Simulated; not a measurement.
# CaCd4As3, r2SCAN: a self-consistent calculation at fixed positions

Program: an electronic-structure code (development build), plane waves with its own PAW datasets. The cell is a known structure type with other elements put in, at an estimated volume. It was generated, and needn't be a real material.

## Input

Lengths are in Å, energies in eV and positions fractional. Keys for the starting density, mixing and convergence are left out.

```yaml
crystal:
  lattice:
    - [2.246924, 3.89178, 0.0]
    - [-2.246924, 3.89178, 0.0]
    - [0.0, -2.59452, 11.325919]
  atoms:
    - { symbol: Ca, position: [0.5, 0.5, 0.5] }
    - { symbol: Cd, position: [0.09568, 0.09568, 0.28704] }
    - { symbol: Cd, position: [0.90432, 0.90432, 0.71296] }
    - { symbol: Cd, position: [0.29908, 0.29908, 0.89724] }
    - { symbol: Cd, position: [0.70092, 0.70092, 0.10276] }
    - { symbol: As, position: [0.22053, 0.22053, 0.66159] }
    - { symbol: As, position: [0.77947, 0.77947, 0.33841] }
    - { symbol: As, position: [0.0, 0.0, 0.0] }
kpoints:
  mp_grid: { grid: [5, 5, 2], shift: [0.0, 0.0, 0.0] }
magnetization:
  spin_polarized: false
scf:
  occupations: { method: fermi_dirac }
  lower_state_search: "off"
hamiltonian:
  pseudopotentials: { kind: paw }
  xc: r2scan
basis:
  ecutwfc: 500
```

## Result

- Free energy: -49491.3240 eV per cell, -6186.4155 eV per atom (its zero depends on the PAW datasets)
- Energy extrapolated to zero smearing: -49491.2834 eV per cell
- Valence electrons: 135
- k-points at the start of the run: 18
- Spin: not polarised

Electrons near each atom are the smooth valence density's integral over a sphere (radii in Å: Ca 1.40, Cd 1.40, As 1.40). The spheres may overlap, only waves up to 11 Å⁻¹ are summed, and the values aren't ionic charges.

| Atom | Electrons |
|---|---|
| Ca 1 | 8.36 |
| Cd 2 | 18.76 |
| Cd 3 | 18.76 |
| Cd 4 | 18.70 |
| Cd 5 | 18.70 |
| As 6 | 14.19 |
| As 7 | 14.19 |
| As 8 | 14.03 |

Long-wave Fourier components of the smooth valence density, as its integral over the cell times exp(-iG·r), in electrons:

| h k l | d, Å | Re | Im |
|---|---|---|---|
| 0 0 1 | 11.326 | 11.8 | 0.00 |
| 0 0 2 | 5.663 | -12.1 | 0.00 |
| 0 1 0 | 3.866 | 25.4 | 0.00 |
| 1 0 0 | 3.866 | 25.4 | 0.00 |
| 1 1 -1 | 3.866 | 25.4 | 0.00 |
| 0 1 -1 | 3.793 | -17.5 | 0.00 |
| 1 0 -1 | 3.793 | -17.5 | 0.00 |
| 1 1 0 | 3.793 | -17.5 | 0.00 |
| 0 0 3 | 3.775 | 36.7 | 0.00 |
| 0 1 1 | 3.538 | 21.7 | 0.00 |
| 1 0 1 | 3.538 | 21.7 | 0.00 |
| 1 1 -2 | 3.538 | 21.7 | 0.00 |
| 0 1 -2 | 3.377 | -35.4 | 0.00 |
| 1 0 -2 | 3.377 | -35.4 | 0.00 |

This state isn't known to be the ground state.
